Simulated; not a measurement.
# Co2MnGa, PBE0: a self-consistent calculation at fixed positions

Program: an electronic-structure code (development build), plane waves with its own PAW datasets. The cell is a known structure type with other elements put in, at an estimated volume. It was generated, and needn't be a real material.

## Input

Lengths are in Å, energies in eV and positions fractional. Keys for the starting density, mixing and convergence are left out.

```yaml
crystal:
  lattice:
    - [0.0, 2.857884, 2.857884]
    - [2.857884, 0.0, 2.857884]
    - [2.857884, 2.857884, 0.0]
  atoms:
    - { symbol: Co, position: [0.25, 0.25, 0.25], spin: 3.0 }
    - { symbol: Co, position: [0.75, 0.75, 0.75], spin: -3.0 }
    - { symbol: Mn, position: [0.5, 0.5, 0.5], spin: 4.5 }
    - { symbol: Ga, position: [0.0, 0.0, 0.0], spin: 0.0 }
kpoints:
  mp_grid: { grid: [5, 5, 5], shift: [0, 0, 0] }
magnetization:
  spin_polarized: true
scf:
  occupations: { method: fermi_dirac }
hamiltonian:
  pseudopotentials: { kind: paw }
  xc: pbe0
basis:
  ecutwfc: 420
```

## Result

- Free energy: -17930.9385 eV per cell, -4482.7346 eV per atom (its zero depends on the PAW datasets)
- Energy extrapolated to zero smearing: -17930.9312 eV per cell
- Valence electrons: 62
- k-points at the start of the run: 10
- Spin: collinear
- Total spin moment of the cell: about 4.0 μB

Electrons near each atom are the smooth valence density's integral over a sphere (radii in Å: Co 1.39, Mn 1.40, Ga 1.40). The spheres may overlap, only waves up to 11 Å⁻¹ are summed, and the values aren't ionic charges. The spin moments are the program's own, from other spheres that don't overlap.

| Atom | Electrons | Spin moment, μB |
|---|---|---|
| Co 1 | 16.93 | 1.71 |
| Co 2 | 16.91 | -1.59 |
| Mn 3 | 14.62 | 3.80 |
| Ga 4 | 12.59 | -0.03 |

Long-wave Fourier components of the smooth valence density, as its integral over the cell times exp(-iG·r), in electrons:

| h k l | d, Å | Re | Im |
|---|---|---|---|
| 1 1 1 | 3.300 | -1.39 | 0.02 |
| 0 0 1 | 3.300 | -1.39 | -0.02 |
| 0 1 0 | 3.300 | -1.39 | -0.02 |
| 1 0 0 | 3.300 | -1.39 | -0.02 |
| 0 1 1 | 2.858 | -5.64 | 0.00 |
| 1 0 1 | 2.858 | -5.64 | 0.00 |
| 1 1 0 | 2.858 | -5.64 | 0.00 |
| 1 1 2 | 2.021 | 33.8 | 0.00 |
| 1 2 1 | 2.021 | 33.8 | 0.00 |
| 1 -1 0 | 2.021 | 33.8 | 0.00 |
| 2 1 1 | 2.021 | 33.8 | 0.00 |
| 0 1 -1 | 2.021 | 33.8 | 0.00 |
| 1 0 -1 | 2.021 | 33.8 | 0.00 |
| 0 1 2 | 1.723 | -0.23 | 0.03 |

This state isn't known to be the ground state.
